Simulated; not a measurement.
# Mg2Mo2N4ClLuO4Bi2, a composed functional: a self-consistent calculation at fixed positions

Program: an electronic-structure code (development build), plane waves with its own PAW datasets. The cell is a stack of two films. It was generated, and needn't be a real material.

## Input

Lengths are in Å, energies in eV and positions fractional. Keys for the starting density, mixing and convergence are left out.

```yaml
crystal:
  lattice:
    - [3.333426, -0.010481, 0.006607]
    - [-0.030203, 9.601889, 0.065237]
    - [0.01366, 0.046804, 7.164397]
  atoms:
    - { symbol: Mg, position: [0.211123, 0.655874, 0.052881] }
    - { symbol: Mg, position: [0.214132, 0.168477, 0.064267] }
    - { symbol: Mo, position: [0.709779, 0.404281, 0.178716] }
    - { symbol: Mo, position: [0.202637, 0.884801, 0.295448] }
    - { symbol: "N", position: [0.685752, 0.795536, 0.139937] }
    - { symbol: "N", position: [0.224667, 0.279564, 0.292174] }
    - { symbol: "N", position: [0.66365, 0.01463, 0.200733] }
    - { symbol: "N", position: [0.255397, 0.514639, 0.290249] }
    - { symbol: Cl, position: [0.494379, 0.156684, 0.4937] }
    - { symbol: Lu, position: [0.51611, 0.633888, 0.495424] }
    - { symbol: O, position: [0.518284, 0.494897, 0.777953] }
    - { symbol: O, position: [0.035132, 0.48196, 0.455699] }
    - { symbol: O, position: [0.570019, 0.782385, 0.771539] }
    - { symbol: O, position: [0.013047, 0.797798, 0.479039] }
    - { symbol: Bi, position: [0.987694, 0.347986, 0.790301] }
    - { symbol: Bi, position: [0.047093, 0.917, 0.792412] }
kpoints:
  mp_grid: { grid: [5, 2, 3], shift: [0.0, 0.5, 0.0] }
magnetization:
  spin_polarized: false
scf:
  occupations: { method: fermi_dirac }
  lower_state_search: "off"
hamiltonian:
  pseudopotentials: { kind: paw }
  xc: { exchange: { rpbe: 0.25, pbe: 0.75 }, correlation: pbe }
basis:
  ecutwfc: 420
```

## Result

- Free energy: -58182.1718 eV per cell, -3636.3857 eV per atom (its zero depends on the PAW datasets)
- Energy extrapolated to zero smearing: -58182.0346 eV per cell
- Valence electrons: 154
- k-points at the start of the run: 15
- Spin: not polarised

Electrons near each atom are the smooth valence density's integral over a sphere (radii in Å: Mg 1.40, Mo 1.40, N 1.02, Cl 1.28, Lu 1.40, O 0.95, Bi 1.40). The spheres may overlap, only waves up to 11 Å⁻¹ are summed, and the values aren't ionic charges.

| Atom | Electrons |
|---|---|
| Mg 1 | 9.11 |
| Mg 2 | 9.34 |
| Mo 3 | 12.74 |
| Mo 4 | 13.57 |
| N 5 | 4.73 |
| N 6 | 4.74 |
| N 7 | 4.65 |
| N 8 | 5.30 |
| Cl 9 | 6.15 |
| Lu 10 | 23.26 |
| O 11 | 5.65 |
| O 12 | 5.84 |
| O 13 | 5.70 |
| O 14 | 5.97 |
| Bi 15 | 12.92 |
| Bi 16 | 12.87 |

Long-wave Fourier components of the smooth valence density, as its integral over the cell times exp(-iG·r), in electrons:

| h k l | d, Å | Re | Im |
|---|---|---|---|
| 0 1 0 | 9.601 | -18.1 | 19.0 |
| 0 0 1 | 7.164 | -10.7 | -13.5 |
| 0 1 1 | 5.779 | 10.8 | -17.2 |
| 0 1 -1 | 5.705 | 12.2 | -18.4 |
| 0 2 0 | 4.801 | -3.03 | 9.14 |
| 0 2 1 | 4.013 | -8.25 | 12.7 |
| 0 2 -1 | 3.964 | 3.76 | 15.7 |
| 0 0 2 | 3.582 | -5.82 | 2.47 |
| 0 1 2 | 3.371 | -16.5 | 14.3 |
| 0 1 -2 | 3.341 | -8.11 | 12.2 |
| 1 0 0 | 3.333 | -4.03 | -13.9 |
| 0 3 0 | 3.200 | 0.23 | 8.24 |
| 1 -1 0 | 3.155 | 11.8 | 5.41 |
| 1 1 0 | 3.143 | 15.5 | -18.8 |

This state isn't known to be the ground state.
